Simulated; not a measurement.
# PdLu, a composed functional: a self-consistent calculation at fixed positions

Program: an electronic-structure code (development build), plane waves with its own PAW datasets. The cell is a known structure type with other elements put in, at an estimated volume. It was generated, and needn't be a real material.

## Input

Lengths are in Å, energies in eV and positions fractional. Keys for the starting density, mixing and convergence are left out.

```yaml
crystal:
  lattice:
    - [3.339759, 0.0, 0.0]
    - [0.0, 3.339759, 0.0]
    - [0.0, 0.0, 3.339759]
  atoms:
    - { symbol: Pd, position: [0.0, 0.0, 0.0] }
    - { symbol: Lu, position: [0.5, 0.5, 0.5] }
kpoints:
  mp_grid: { grid: [5, 5, 5], shift: [0.5, 0.5, 0.5] }
magnetization:
  spin_polarized: false
scf:
  occupations: { method: fermi_dirac }
  lower_state_search: "off"
hamiltonian:
  pseudopotentials: { kind: paw }
  xc: { exchange: r2scan, correlation: pbesol }
basis:
  ecutwfc: 500
```

## Result

- Free energy: -21751.3036 eV per cell, -10875.6518 eV per atom (its zero depends on the PAW datasets)
- Energy extrapolated to zero smearing: -21751.3016 eV per cell
- Valence electrons: 43
- k-points at the start of the run: 10
- Spin: not polarised

Electrons near each atom are the smooth valence density's integral over a sphere (radii in Å: Pd 1.40, Lu 1.40). The spheres may overlap, only waves up to 11 Å⁻¹ are summed, and the values aren't ionic charges.

| Atom | Electrons |
|---|---|
| Pd 1 | 17.51 |
| Lu 2 | 23.01 |

Long-wave Fourier components of the smooth valence density, as its integral over the cell times exp(-iG·r), in electrons:

| h k l | d, Å | Re | Im |
|---|---|---|---|
| 0 0 1 | 3.340 | -5.54 | 0.00 |
| 0 1 0 | 3.340 | -5.54 | 0.00 |
| 1 0 0 | 3.340 | -5.54 | 0.00 |
| 0 1 1 | 2.362 | 23.8 | 0.00 |
| 0 1 -1 | 2.362 | 23.8 | 0.00 |
| 1 0 1 | 2.362 | 23.8 | 0.00 |
| 1 0 -1 | 2.362 | 23.8 | 0.00 |
| 1 1 0 | 2.362 | 23.8 | 0.00 |
| 1 -1 0 | 2.362 | 23.8 | 0.00 |
| 1 1 1 | 1.928 | -5.24 | 0.00 |
| 1 1 -1 | 1.928 | -5.24 | 0.00 |
| 1 -1 1 | 1.928 | -5.24 | 0.00 |
| 1 -1 -1 | 1.928 | -5.24 | 0.00 |
| 0 0 2 | 1.670 | 15.4 | 0.00 |

This state isn't known to be the ground state.
